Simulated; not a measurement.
# K2SeI6, PBE: a self-consistent calculation at fixed positions

Program: an electronic-structure code (development build), plane waves with its own PAW datasets. The cell is a known structure type with other elements put in, then strained and with its atoms displaced. It was generated, and needn't be a real material.

## Input

Lengths are in Å, energies in eV and positions fractional. Keys for the starting density, mixing and convergence are left out.

```yaml
crystal:
  lattice:
    - [-0.126676, 5.692331, 5.840186]
    - [5.490231, 0.082028, 5.631482]
    - [5.560774, 5.55417, 0.011485]
  atoms:
    - { symbol: K, position: [0.251854, 0.244092, 0.257793] }
    - { symbol: K, position: [0.751866, 0.754011, 0.73826] }
    - { symbol: Se, position: [0.992268, 0.01032, 0.005578] }
    - { symbol: I, position: [0.757775, 0.24683, 0.242428] }
    - { symbol: I, position: [0.253502, 0.753966, 0.24399] }
    - { symbol: I, position: [0.246154, 0.755253, 0.752313] }
    - { symbol: I, position: [0.746848, 0.261228, 0.745436] }
    - { symbol: I, position: [0.240565, 0.256663, 0.742735] }
    - { symbol: I, position: [0.752767, 0.748376, 0.247195] }
kpoints:
  mp_grid: { grid: [3, 3, 3], shift: [0.0, 0.5, 0.5] }
magnetization:
  spin_polarized: false
scf:
  occupations: { method: fermi_dirac }
  lower_state_search: "off"
hamiltonian:
  pseudopotentials: { kind: paw }
  xc: pbe
basis:
  ecutwfc: 420
```

## Result

- Free energy: -53627.6900 eV per cell, -5958.6322 eV per atom (its zero depends on the PAW datasets)
- Energy extrapolated to zero smearing: -53627.6862 eV per cell
- Valence electrons: 136
- k-points at the start of the run: 14
- Spin: not polarised

Electrons near each atom are the smooth valence density's integral over a sphere (radii in Å: K 1.40, Se 1.40, I 1.40). The spheres may overlap, only waves up to 11 Å⁻¹ are summed, and the values aren't ionic charges.

| Atom | Electrons |
|---|---|
| K 1 | 7.78 |
| K 2 | 7.78 |
| Se 3 | 14.77 |
| I 4 | 15.09 |
| I 5 | 15.06 |
| I 6 | 15.07 |
| I 7 | 15.06 |
| I 8 | 15.05 |
| I 9 | 15.05 |

Long-wave Fourier components of the smooth valence density, as its integral over the cell times exp(-iG·r), in electrons:

| h k l | d, Å | Re | Im |
|---|---|---|---|
| 1 0 0 | 6.684 | 16.1 | 0.66 |
| 1 1 1 | 6.488 | 16.5 | -0.63 |
| 0 0 1 | 6.471 | 14.1 | -0.44 |
| 0 1 0 | 6.366 | 14.1 | -0.83 |
| 1 1 0 | 5.724 | 28.3 | -2.25 |
| 0 1 1 | 5.586 | 28.1 | -1.91 |
| 1 0 1 | 5.579 | 28.1 | 0.89 |
| 2 1 1 | 4.075 | -0.20 | -1.49 |
| 1 0 -1 | 4.069 | -0.32 | 0.89 |
| 1 -1 0 | 3.965 | -0.31 | 1.08 |
| 1 2 1 | 3.931 | -0.35 | -3.12 |
| 1 1 2 | 3.930 | -0.37 | 0.05 |
| 0 1 -1 | 3.920 | -0.17 | 2.15 |
| 2 1 0 | 3.511 | 10.8 | 0.33 |

This state isn't known to be the ground state.
